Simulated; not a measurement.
# O3GaCr, r2SCAN: a self-consistent calculation at fixed positions

Program: an electronic-structure code (development build), plane waves with its own PAW datasets. The cell is a known structure type with other elements put in, at an estimated volume. It was generated, and needn't be a real material.

## Input

Lengths are in Å, energies in eV and positions fractional. Keys for the starting density, mixing and convergence are left out.

```yaml
crystal:
  lattice:
    - [3.56873116, 0.0, 0.0]
    - [0.0, 3.56873116, 0.0]
    - [0.0, 0.0, 3.56873116]
  atoms:
    - { symbol: O, position: [0.5, 0.5, 0.0] }
    - { symbol: O, position: [0.0, 0.5, 0.5] }
    - { symbol: O, position: [0.5, 0.0, 0.5] }
    - { symbol: Ga, position: [0.0, 0.0, 0.0] }
    - { symbol: Cr, position: [0.5, 0.5, 0.5] }
kpoints:
  mp_grid: { grid: [5, 5, 5], shift: [0.0, 0.0, 0.0] }
magnetization:
  spin_polarized: false
scf:
  occupations: { method: fermi_dirac }
  lower_state_search: "off"
hamiltonian:
  pseudopotentials: { kind: paw }
  xc: r2scan
basis:
  ecutwfc: 500
```

## Result

- Free energy: -8876.9355 eV per cell, -1775.3871 eV per atom (its zero depends on the PAW datasets)
- Energy extrapolated to zero smearing: -8876.8909 eV per cell
- Valence electrons: 45
- k-points at the start of the run: 10
- Spin: not polarised

Electrons near each atom are the smooth valence density's integral over a sphere (radii in Å: O 0.95, Ga 1.40, Cr 1.40). The spheres may overlap, only waves up to 11 Å⁻¹ are summed, and the values aren't ionic charges.

| Atom | Electrons |
|---|---|
| O 1 | 5.84 |
| O 2 | 5.84 |
| O 3 | 5.84 |
| Ga 4 | 11.67 |
| Cr 5 | 16.46 |

Long-wave Fourier components of the smooth valence density, as its integral over the cell times exp(-iG·r), in electrons:

| h k l | d, Å | Re | Im |
|---|---|---|---|
| 0 0 1 | 3.569 | -5.29 | 0.00 |
| 0 1 0 | 3.569 | -5.29 | 0.00 |
| 1 0 0 | 3.569 | -5.29 | 0.00 |
| 0 1 1 | 2.523 | 12.4 | 0.00 |
| 0 1 -1 | 2.523 | 12.4 | 0.00 |
| 1 0 1 | 2.523 | 12.4 | 0.00 |
| 1 0 -1 | 2.523 | 12.4 | 0.00 |
| 1 1 0 | 2.523 | 12.4 | 0.00 |
| 1 -1 0 | 2.523 | 12.4 | 0.00 |
| 1 1 1 | 2.060 | 9.91 | 0.00 |
| 1 1 -1 | 2.060 | 9.91 | 0.00 |
| 1 -1 1 | 2.060 | 9.91 | 0.00 |
| 1 -1 -1 | 2.060 | 9.91 | 0.00 |
| 0 0 2 | 1.784 | 19.8 | 0.00 |

This state isn't known to be the ground state.
